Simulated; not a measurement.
# Sn4La4, PBE: a self-consistent calculation at fixed positions

Program: an electronic-structure code (development build), plane waves with its own PAW datasets. The cell is a known structure type with other elements put in, then strained and with its atoms displaced. It was generated, and needn't be a real material.

## Input

Lengths are in Å, energies in eV and positions fractional. Keys for the starting density, mixing and convergence are left out.

```yaml
crystal:
  lattice:
    - [6.117665, 0.086426, 0.023759]
    - [0.086426, 6.063742, 0.039202]
    - [0.023759, 0.039202, 5.961016]
  atoms:
    - { symbol: Sn, position: [0.840958, 0.841684, 0.841822] }
    - { symbol: Sn, position: [0.65745, 0.158384, 0.336029] }
    - { symbol: Sn, position: [0.34556, 0.651742, 0.150817] }
    - { symbol: Sn, position: [0.160107, 0.350807, 0.664726] }
    - { symbol: La, position: [0.150255, 0.150099, 0.145155] }
    - { symbol: La, position: [0.353518, 0.84033, 0.658357] }
    - { symbol: La, position: [0.648656, 0.34481, 0.838485] }
    - { symbol: La, position: [0.846431, 0.646724, 0.344717] }
kpoints:
  mp_grid: { grid: [3, 3, 3], shift: [0.5, 0.5, 0.5] }
magnetization:
  spin_polarized: false
scf:
  occupations: { method: fermi_dirac, width: 0.017 }
  lower_state_search: "off"
hamiltonian:
  pseudopotentials: { kind: paw }
  xc: pbe
basis:
  ecutwfc: 420
```

## Result

- Free energy: -49100.3813 eV per cell, -6137.5477 eV per atom (its zero depends on the PAW datasets)
- Energy extrapolated to zero smearing: -49100.3771 eV per cell
- Valence electrons: 100
- k-points at the start of the run: 14
- Spin: not polarised

Electrons near each atom are the smooth valence density's integral over a sphere (radii in Å: Sn 1.40, La 1.40). The spheres may overlap, only waves up to 11 Å⁻¹ are summed, and the values aren't ionic charges.

| Atom | Electrons |
|---|---|
| Sn 1 | 12.37 |
| Sn 2 | 12.37 |
| Sn 3 | 12.38 |
| Sn 4 | 12.39 |
| La 5 | 8.35 |
| La 6 | 8.35 |
| La 7 | 8.37 |
| La 8 | 8.35 |

Long-wave Fourier components of the smooth valence density, as the integral over the cell of the density times exp(-iG·r), in electrons:

| h k l | d, Å | Re | Im |
|---|---|---|---|
| 1 0 0 | 6.116 | -0.84 | 0.26 |
| 0 1 0 | 6.061 | -1.34 | 0.12 |
| 0 0 1 | 5.960 | 1.54 | 0.93 |
| 1 1 0 | 4.367 | 0.17 | 7.95 |
| 1 0 1 | 4.285 | 0.96 | 6.02 |
| 0 1 1 | 4.278 | -0.07 | 6.42 |
| 1 0 -1 | 4.252 | -0.80 | -7.78 |
| 1 -1 0 | 4.245 | 0.07 | 8.05 |
| 0 1 -1 | 4.223 | 1.10 | 7.35 |
| 1 1 1 | 3.548 | 9.58 | -10.8 |
| 1 1 -1 | 3.498 | 10.3 | 10.5 |
| 1 -1 -1 | 3.464 | 11.1 | -9.61 |
| 1 -1 1 | 3.452 | 9.60 | 10.9 |
| 2 0 0 | 3.058 | -18.3 | 0.17 |

This state isn't known to be the ground state.
